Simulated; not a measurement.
# Sr2Pd6O8, PBE: a self-consistent calculation at fixed positions

Program: an electronic-structure code (development build), plane waves with its own PAW datasets. The cell matches entry 1008074 of the Crystallography Open Database, at 1.034 times its volume per atom.

## Input

Lengths are in Å, energies in eV and positions fractional. Keys for the starting density, mixing and convergence are left out.

```yaml
crystal:
  lattice:
    - [5.890638, 0.0, 0.0]
    - [0.0, 5.890638, 0.0]
    - [0.0, 0.0, 5.890638]
  atoms:
    - { symbol: Sr, position: [0.0, 0.0, 0.0] }
    - { symbol: Sr, position: [0.5, 0.5, 0.5] }
    - { symbol: Pd, position: [0.25, 0.0, 0.5] }
    - { symbol: Pd, position: [0.5, 0.75, 0.0] }
    - { symbol: Pd, position: [0.75, 0.0, 0.5] }
    - { symbol: Pd, position: [0.5, 0.25, 0.0] }
    - { symbol: Pd, position: [0.0, 0.5, 0.75] }
    - { symbol: Pd, position: [0.0, 0.5, 0.25] }
    - { symbol: O, position: [0.25, 0.25, 0.25] }
    - { symbol: O, position: [0.25, 0.75, 0.75] }
    - { symbol: O, position: [0.75, 0.75, 0.25] }
    - { symbol: O, position: [0.75, 0.25, 0.75] }
    - { symbol: O, position: [0.75, 0.75, 0.75] }
    - { symbol: O, position: [0.75, 0.25, 0.25] }
    - { symbol: O, position: [0.25, 0.25, 0.75] }
    - { symbol: O, position: [0.25, 0.75, 0.25] }
kpoints:
  mp_grid: { grid: [3, 3, 3], shift: [0.5, 0.5, 0.5] }
magnetization:
  spin_polarized: false
scf:
  occupations: { method: fermi_dirac }
  lower_state_search: "off"
hamiltonian:
  pseudopotentials: { kind: paw }
  xc: pbe
basis:
  ecutwfc: 420
```

## Result

- Free energy: -53463.3443 eV per cell, -3341.4590 eV per atom (its zero depends on the PAW datasets)
- Energy extrapolated to zero smearing: -53463.2807 eV per cell
- Valence electrons: 176
- k-points at the start of the run: 4
- Spin: not polarised

Electrons near each atom are the smooth valence density's integral over a sphere (radii in Å: Sr 1.40, Pd 1.40, O 0.95). The spheres may overlap, only waves up to 11 Å⁻¹ are summed, and the values aren't ionic charges.

| Atom | Electrons |
|---|---|
| Sr 1 | 8.20 |
| Sr 2 | 8.20 |
| Pd 3 | 17.41 |
| Pd 4 | 17.41 |
| Pd 5 | 17.41 |
| Pd 6 | 17.41 |
| Pd 7 | 17.41 |
| Pd 8 | 17.41 |
| O 9 | 5.63 |
| O 10 | 5.63 |
| O 11 | 5.63 |
| O 12 | 5.63 |
| O 13 | 5.63 |
| O 14 | 5.63 |
| O 15 | 5.63 |
| O 16 | 5.63 |

Long-wave Fourier components of the smooth valence density, as its integral over the cell times exp(-iG·r), in electrons:

| h k l | d, Å | Re | Im |
|---|---|---|---|
| 0 1 1 | 4.165 | -15.3 | 0.00 |
| 0 1 -1 | 4.165 | -15.3 | 0.00 |
| 1 0 1 | 4.165 | -15.3 | 0.00 |
| 1 0 -1 | 4.165 | -15.3 | 0.00 |
| 1 1 0 | 4.165 | -15.3 | 0.00 |
| 1 -1 0 | 4.165 | -15.3 | 0.00 |
| 0 0 2 | 2.945 | -2.67 | 0.00 |
| 0 2 0 | 2.945 | -2.67 | 0.00 |
| 2 0 0 | 2.945 | -2.67 | 0.00 |
| 0 1 2 | 2.634 | 41.3 | 0.00 |
| 0 1 -2 | 2.634 | 41.3 | 0.00 |
| 0 2 1 | 2.634 | -41.3 | 0.00 |
| 0 2 -1 | 2.634 | -41.3 | 0.00 |
| 1 0 2 | 2.634 | -41.3 | 0.00 |

This state isn't known to be the ground state.
